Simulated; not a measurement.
# PbZn3, PBE with spin-orbit coupling: a self-consistent calculation at fixed positions

Program: an electronic-structure code (development build), plane waves with its own PAW datasets. The cell is a known structure type with other elements put in, then strained and with its atoms displaced. It was generated, and needn't be a real material.

## Input

Lengths are in Å, energies in eV and positions fractional. Keys for the starting density, mixing and convergence are left out.

```yaml
crystal:
  lattice:
    - [4.079297, 0.000207, -0.006675]
    - [0.000207, 4.041601, 0.017854]
    - [-0.006675, 0.017854, 4.029682]
  atoms:
    - { symbol: Pb, position: [0.020031, 0.999018, 0.998891] }
    - { symbol: Zn, position: [0.964641, 0.537641, 0.507413] }
    - { symbol: Zn, position: [0.498881, 0.974145, 0.493073] }
    - { symbol: Zn, position: [0.516907, 0.490602, 0.013347] }
kpoints:
  mp_grid: { grid: [5, 5, 5], shift: [0.0, 0.0, 0.5] }
magnetization:
  noncollinear: true
  spin_orbit: true
scf:
  occupations: { method: fermi_dirac }
hamiltonian:
  pseudopotentials: { kind: paw_fr }
  xc: pbe
basis:
  ecutwfc: 420
```

## Result

- Free energy: -21900.8926 eV per cell, -5475.2231 eV per atom (its zero depends on the PAW datasets)
- Energy extrapolated to zero smearing: -21900.8653 eV per cell
- Valence electrons: 50
- k-points at the start of the run: 63
- Spin: spinor wavefunctions, with every site's spin moment under 0.01 μB

Electrons near each atom are the smooth valence density's integral over a sphere (radii in Å: Pb 1.40, Zn 1.40). The spheres may overlap, only waves up to 11 Å⁻¹ are summed, and the values aren't ionic charges.

| Atom | Electrons |
|---|---|
| Pb 1 | 12.23 |
| Zn 2 | 11.33 |
| Zn 3 | 11.28 |
| Zn 4 | 11.25 |

Long-wave Fourier components of the smooth valence density, as its integral over the cell times exp(-iG·r), in electrons:

| h k l | d, Å | Re | Im |
|---|---|---|---|
| 1 0 0 | 4.079 | -0.27 | 1.89 |
| 0 1 0 | 4.042 | 0.13 | 3.32 |
| 0 0 1 | 4.029 | -0.06 | -0.71 |
| 1 0 -1 | 2.872 | -0.82 | -3.25 |
| 1 1 0 | 2.871 | -0.98 | -2.51 |
| 1 -1 0 | 2.871 | -0.26 | -4.67 |
| 0 1 1 | 2.866 | -1.21 | -3.69 |
| 1 0 1 | 2.862 | -0.84 | -0.31 |
| 0 1 -1 | 2.841 | -1.09 | -3.70 |
| 1 -1 -1 | 2.348 | 26.0 | 0.72 |
| 1 1 1 | 2.343 | 26.8 | -0.48 |
| 1 1 -1 | 2.334 | 26.8 | 0.70 |
| 1 -1 1 | 2.329 | 26.0 | -0.37 |
| 2 0 0 | 2.040 | 22.8 | 0.43 |

This state isn't known to be the ground state.
